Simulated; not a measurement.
# Sb4As2S4, a composed functional: a self-consistent calculation at fixed positions

Program: an electronic-structure code (development build), plane waves with its own PAW datasets. The cell is strained, with displaced atoms. It was generated, and needn't be a real material.

## Input

Lengths are in Å, energies in eV and positions fractional. Keys for the starting density, mixing and convergence are left out.

```yaml
crystal:
  lattice:
    - [-0.050043, 3.955257, 0.093447]
    - [5.434066, -2.045571, 0.022294]
    - [-0.217534, 1.711581, -10.782016]
  atoms:
    - { symbol: Sb, position: [0.836874, 0.740842, 0.813154] }
    - { symbol: Sb, position: [0.078959, 0.25018, 0.168729] }
    - { symbol: Sb, position: [0.819583, 0.213106, 0.575764] }
    - { symbol: Sb, position: [0.233168, 0.691764, 0.382979] }
    - { symbol: As, position: [0.295519, 0.747953, 0.986956] }
    - { symbol: As, position: [0.544314, 0.221742, 0.022797] }
    - { symbol: S, position: [0.218189, 0.203895, 0.792571] }
    - { symbol: S, position: [0.886058, 0.844728, 0.257978] }
    - { symbol: S, position: [0.600926, 0.801477, 0.610183] }
    - { symbol: S, position: [0.454088, 0.305488, 0.413924] }
kpoints:
  mp_grid: { grid: [5, 4, 2], shift: [0.0, 0.5, 0.0] }
magnetization:
  spin_polarized: false
scf:
  occupations: { method: fermi_dirac, width: 0.0283 }
  lower_state_search: "off"
hamiltonian:
  pseudopotentials: { kind: paw }
  xc: { exchange: r2scan, correlation: pbesol }
basis:
  ecutwfc: 500
```

## Result

- Free energy: -39407.0287 eV per cell, -3940.7029 eV per atom (its zero depends on the PAW datasets)
- Energy extrapolated to zero smearing: -39407.0271 eV per cell
- Valence electrons: 114
- k-points at the start of the run: 20
- Spin: not polarised

Electrons near each atom are the smooth valence density's integral over a sphere (radii in Å: Sb 1.40, As 1.40, S 1.32). The spheres may overlap, only waves up to 11 Å⁻¹ are summed, and the values aren't ionic charges.

| Atom | Electrons |
|---|---|
| Sb 1 | 12.98 |
| Sb 2 | 13.23 |
| Sb 3 | 13.01 |
| Sb 4 | 12.88 |
| As 5 | 13.97 |
| As 6 | 14.17 |
| S 7 | 5.24 |
| S 8 | 5.46 |
| S 9 | 5.48 |
| S 10 | 5.35 |

Long-wave Fourier components of the smooth valence density, as its integral over the cell times exp(-iG·r), in electrons:

| h k l | d, Å | Re | Im |
|---|---|---|---|
| 0 0 1 | 10.816 | 10.0 | -2.60 |
| 0 0 2 | 5.408 | 12.9 | 1.29 |
| 0 1 0 | 5.406 | 3.57 | -0.95 |
| 0 1 -1 | 4.897 | 11.4 | -3.44 |
| 0 1 1 | 4.776 | -5.48 | 3.71 |
| 0 1 -2 | 3.885 | 31.5 | 1.08 |
| 0 1 2 | 3.764 | -31.1 | -15.0 |
| 1 -1 0 | 3.710 | -10.4 | 4.58 |
| 1 -1 1 | 3.666 | 8.60 | -6.47 |
| 1 0 0 | 3.662 | 2.87 | -4.79 |
| 0 0 3 | 3.605 | 5.90 | -2.84 |
| 1 0 1 | 3.594 | -25.0 | -11.3 |
| 1 -1 -1 | 3.371 | -3.87 | -17.1 |
| 1 0 -1 | 3.354 | 10.2 | -6.48 |

This state isn't known to be the ground state.
